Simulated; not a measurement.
# Co4C4O12, PBE +U: a self-consistent calculation at fixed positions

Program: an electronic-structure code (development build), plane waves with its own PAW datasets. The cell matches entry 1548825 of the Crystallography Open Database, at 1.047 times its volume per atom.

## Input

Lengths are in Å, energies in eV and positions fractional. Keys for the starting density, mixing and convergence are left out.

```yaml
crystal:
  lattice:
    - [2.36715684, -1.36667281, 10.13050509]
    - [-2.36715684, 1.36668296, 5.06525254]
    - [2.36715684, 4.10003873, 0.0]
  atoms:
    - { symbol: Co, position: [0.0, 0.0, 0.0] }
    - { symbol: Co, position: [0.5, 0.0, 0.5] }
    - { symbol: Co, position: [0.0, 0.5, 0.5] }
    - { symbol: Co, position: [0.5, 0.5, 0.0] }
    - { symbol: C, position: [0.25, 0.25, 0.0] }
    - { symbol: C, position: [0.75, 0.25, 0.5] }
    - { symbol: C, position: [0.25, 0.75, 0.5] }
    - { symbol: C, position: [0.75, 0.75, 0.0] }
    - { symbol: O, position: [0.3883, 0.9734, 0.1383] }
    - { symbol: O, position: [0.8883, 0.9734, 0.6383] }
    - { symbol: O, position: [0.1117, 0.5266, 0.1383] }
    - { symbol: O, position: [0.6117, 0.5266, 0.6383] }
    - { symbol: O, position: [0.25, 0.25, 0.7234] }
    - { symbol: O, position: [0.75, 0.25, 0.2234] }
    - { symbol: O, position: [0.1117, 0.0266, 0.3617] }
    - { symbol: O, position: [0.6117, 0.0266, 0.8617] }
    - { symbol: O, position: [0.3883, 0.4734, 0.3617] }
    - { symbol: O, position: [0.8883, 0.4734, 0.8617] }
    - { symbol: O, position: [0.25, 0.75, 0.7766] }
    - { symbol: O, position: [0.75, 0.75, 0.2766] }
kpoints:
  mp_grid: { grid: [3, 5, 4], shift: [0.0, 0.0, 0.5] }
magnetization:
  spin_polarized: true
scf:
  occupations: { method: cold, width: 0.0259 }
hamiltonian:
  pseudopotentials: { kind: paw }
  xc: pbe
  hubbard:
    projectors: all-electron-ortho-atomic
    sites: [{ species: Co, l: d, u_eff: 4.01 }]
basis:
  ecutwfc: 420
```

## Result

- Free energy: -28307.1577 eV per cell, -1415.3579 eV per atom (its zero depends on the PAW datasets)
- Energy extrapolated to zero smearing: -28307.1577 eV per cell
- Valence electrons: 156
- k-points at the start of the run: 30 (the crystal's symmetry wasn't imposed)
- Spin: collinear
- Total spin moment of the cell: about 0.0 μB

Electrons near each atom are the smooth valence density's integral over a sphere (radii in Å: Co 1.39, C 1.06, O 0.95). The spheres may overlap, only waves up to 11 Å⁻¹ are summed, and the values aren't ionic charges. The spin moments are the program's own, from other spheres that don't overlap.

| Atom | Electrons | Spin moment, μB |
|---|---|---|
| Co 1 | 16.22 | -2.63 |
| Co 2 | 16.22 | -2.63 |
| Co 3 | 16.22 | 2.63 |
| Co 4 | 16.22 | 2.63 |
| C 5 | 5.68 | 0.00 |
| C 6 | 5.68 | 0.00 |
| C 7 | 5.68 | 0.00 |
| C 8 | 5.68 | 0.00 |
| O 9 | 5.93 | 0.00 |
| O 10 | 5.93 | 0.00 |
| O 11 | 5.93 | 0.00 |
| O 12 | 5.93 | 0.00 |
| O 13 | 5.93 | 0.00 |
| O 14 | 5.93 | 0.00 |
| O 15 | 5.93 | 0.00 |
| O 16 | 5.93 | 0.00 |
| O 17 | 5.93 | 0.00 |
| O 18 | 5.93 | 0.00 |
| O 19 | 5.93 | 0.00 |
| O 20 | 5.93 | 0.00 |

Long-wave Fourier components of the smooth valence density, as its integral over the cell times exp(-iG·r), in electrons:

| h k l | d, Å | Re | Im |
|---|---|---|---|
| 1 1 1 | 3.608 | 31.0 | 0.00 |
| 2 0 0 | 3.608 | 31.0 | 0.00 |
| 1 1 -1 | 3.608 | 31.0 | 0.00 |
| 3 1 1 | 2.787 | 66.4 | 0.00 |
| 2 2 0 | 2.787 | 66.4 | 0.00 |
| 3 1 -1 | 2.787 | 66.4 | 0.00 |
| 4 2 0 | 2.533 | -8.30 | 0.00 |
| 1 -1 -1 | 2.367 | 30.1 | 0.00 |
| 0 0 2 | 2.367 | 30.1 | 0.00 |
| 1 -1 1 | 2.367 | 30.1 | 0.00 |
| 2 1 2 | 2.144 | 30.4 | 0.00 |
| 1 2 1 | 2.144 | -30.4 | 0.00 |
| 3 0 -1 | 2.144 | 30.4 | 0.00 |
| 2 1 -2 | 2.144 | -30.4 | 0.00 |

This state isn't known to be the ground state.
